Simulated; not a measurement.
# Ru2O6Cs2, PBE: a self-consistent calculation at fixed positions

Program: an electronic-structure code (development build), plane waves with its own PAW datasets. The cell is a known structure type with other elements put in, at an estimated volume. It was generated, and needn't be a real material.

## Input

Lengths are in Å, energies in eV and positions fractional. Keys for the starting density, mixing and convergence are left out.

```yaml
crystal:
  lattice:
    - [6.203877, 0.0, 0.0]
    - [-3.101939, 5.372721, 0.0]
    - [0.0, -3.58181, 5.130866]
  atoms:
    - { symbol: Ru, position: [0.0, 0.0, 0.0] }
    - { symbol: Ru, position: [0.5, 0.0, 0.5] }
    - { symbol: O, position: [0.8108, 0.5117, 0.753] }
    - { symbol: O, position: [0.2413, 0.0521, 0.753] }
    - { symbol: O, position: [0.7009, 0.9422, 0.753] }
    - { symbol: O, position: [0.7413, 0.9422, 0.253] }
    - { symbol: O, position: [0.2009, 0.5117, 0.253] }
    - { symbol: O, position: [0.3108, 0.0521, 0.253] }
    - { symbol: Cs, position: [0.2492, 0.4984, 0.7476] }
    - { symbol: Cs, position: [0.7492, 0.4984, 0.2476] }
kpoints:
  mp_grid: { grid: [4, 4, 4], shift: [0.0, 0.0, 0.5] }
magnetization:
  spin_polarized: false
scf:
  occupations: { method: fermi_dirac }
  lower_state_search: "off"
hamiltonian:
  pseudopotentials: { kind: paw }
  xc: pbe
basis:
  ecutwfc: 420
```

## Result

- Free energy: -26493.6401 eV per cell, -2649.3640 eV per atom (its zero depends on the PAW datasets)
- Energy extrapolated to zero smearing: -26493.4342 eV per cell
- Valence electrons: 86
- k-points at the start of the run: 10
- Spin: not polarised

Electrons near each atom are the smooth valence density's integral over a sphere (radii in Å: Ru 1.40, O 0.95, Cs 1.40). The spheres may overlap, only waves up to 11 Å⁻¹ are summed, and the values aren't ionic charges.

| Atom | Electrons |
|---|---|
| Ru 1 | 14.52 |
| Ru 2 | 14.52 |
| O 3 | 5.42 |
| O 4 | 5.42 |
| O 5 | 5.42 |
| O 6 | 5.42 |
| O 7 | 5.42 |
| O 8 | 5.42 |
| Cs 9 | 6.73 |
| Cs 10 | 6.73 |

Long-wave Fourier components of the smooth valence density, as its integral over the cell times exp(-iG·r), in electrons:

| h k l | d, Å | Re | Im |
|---|---|---|---|
| 0 1 0 | 4.405 | 23.0 | 1.04 |
| 1 0 -1 | 4.405 | 23.0 | -1.04 |
| 1 -1 1 | 4.405 | 23.0 | 1.04 |
| 0 1 -2 | 3.128 | 18.0 | -1.44 |
| 1 0 1 | 3.128 | 18.0 | 1.44 |
| 1 -1 -1 | 3.128 | 18.0 | -1.44 |
| 1 -2 1 | 3.102 | 15.8 | 0.00 |
| 1 1 -1 | 3.102 | 15.8 | 0.00 |
| 2 -1 0 | 3.102 | 15.8 | 0.00 |
| 1 1 0 | 2.655 | -10.5 | 0.21 |
| 1 1 -2 | 2.655 | 10.5 | 0.21 |
| 1 -2 0 | 2.655 | 10.5 | 0.21 |
| 1 -2 2 | 2.655 | -10.5 | 0.21 |
| 2 -1 1 | 2.655 | 10.5 | -0.21 |

This state isn't known to be the ground state.
